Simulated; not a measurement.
# O2CrK, a composed functional: a self-consistent calculation at fixed positions

Program: an electronic-structure code (development build), plane waves with its own PAW datasets. The cell is a known structure type with other elements put in, at an estimated volume. It was generated, and needn't be a real material.

## Input

Lengths are in Å, energies in eV and positions fractional. Keys for the starting density, mixing and convergence are left out.

```yaml
crystal:
  lattice:
    - [0.0, 3.18653185, 0.0]
    - [2.96926813, -1.59326593, 0.0]
    - [-0.78809884, 1.59326593, -5.83380394]
  atoms:
    - { symbol: O, position: [0.278, 0.761, 0.205] }
    - { symbol: O, position: [0.722, 0.239, 0.795] }
    - { symbol: Cr, position: [0.0, 0.0, 0.0] }
    - { symbol: K, position: [0.5, 0.5, 0.5] }
kpoints:
  mp_grid: { grid: [6, 6, 3], shift: [0.5, 0.0, 0.0] }
magnetization:
  spin_polarized: false
scf:
  occupations: { method: gaussian, width: 0.0304 }
  lower_state_search: "off"
hamiltonian:
  pseudopotentials: { kind: paw }
  xc: { exchange: b88, correlation: none }
basis:
  ecutwfc: 420
```

## Result

- Free energy: -5998.3035 eV per cell, -1499.5759 eV per atom (its zero depends on the PAW datasets)
- Energy extrapolated to zero smearing: -5998.3012 eV per cell
- Valence electrons: 35
- k-points at the start of the run: 54
- Spin: not polarised

Electrons near each atom are the smooth valence density's integral over a sphere (radii in Å: O 0.95, Cr 1.40, K 1.40). The spheres may overlap, only waves up to 11 Å⁻¹ are summed, and the values aren't ionic charges.

| Atom | Electrons |
|---|---|
| O 1 | 5.56 |
| O 2 | 5.56 |
| Cr 3 | 12.97 |
| K 4 | 7.99 |

Long-wave Fourier components of the smooth valence density, as its integral over the cell times exp(-iG·r), in electrons:

| h k l | d, Å | Re | Im |
|---|---|---|---|
| 0 0 1 | 5.834 | 7.92 | 0.00 |
| 0 1 0 | 2.942 | 4.77 | 0.00 |
| 0 0 2 | 2.917 | 6.48 | 0.00 |
| 0 1 -1 | 2.781 | 5.52 | 0.00 |
| 1 0 0 | 2.765 | 2.59 | 0.00 |
| 1 -1 1 | 2.765 | 2.59 | 0.00 |
| 1 0 1 | 2.686 | 4.90 | 0.00 |
| 1 -1 0 | 2.686 | 4.90 | 0.00 |
| 0 1 1 | 2.496 | 19.9 | 0.00 |
| 1 0 -1 | 2.345 | 18.1 | 0.00 |
| 1 -1 2 | 2.345 | 18.1 | 0.00 |
| 0 1 -2 | 2.226 | -0.20 | 0.00 |
| 1 0 2 | 2.208 | 1.27 | 0.00 |
| 1 -1 -1 | 2.208 | 1.27 | 0.00 |

This state isn't known to be the ground state.
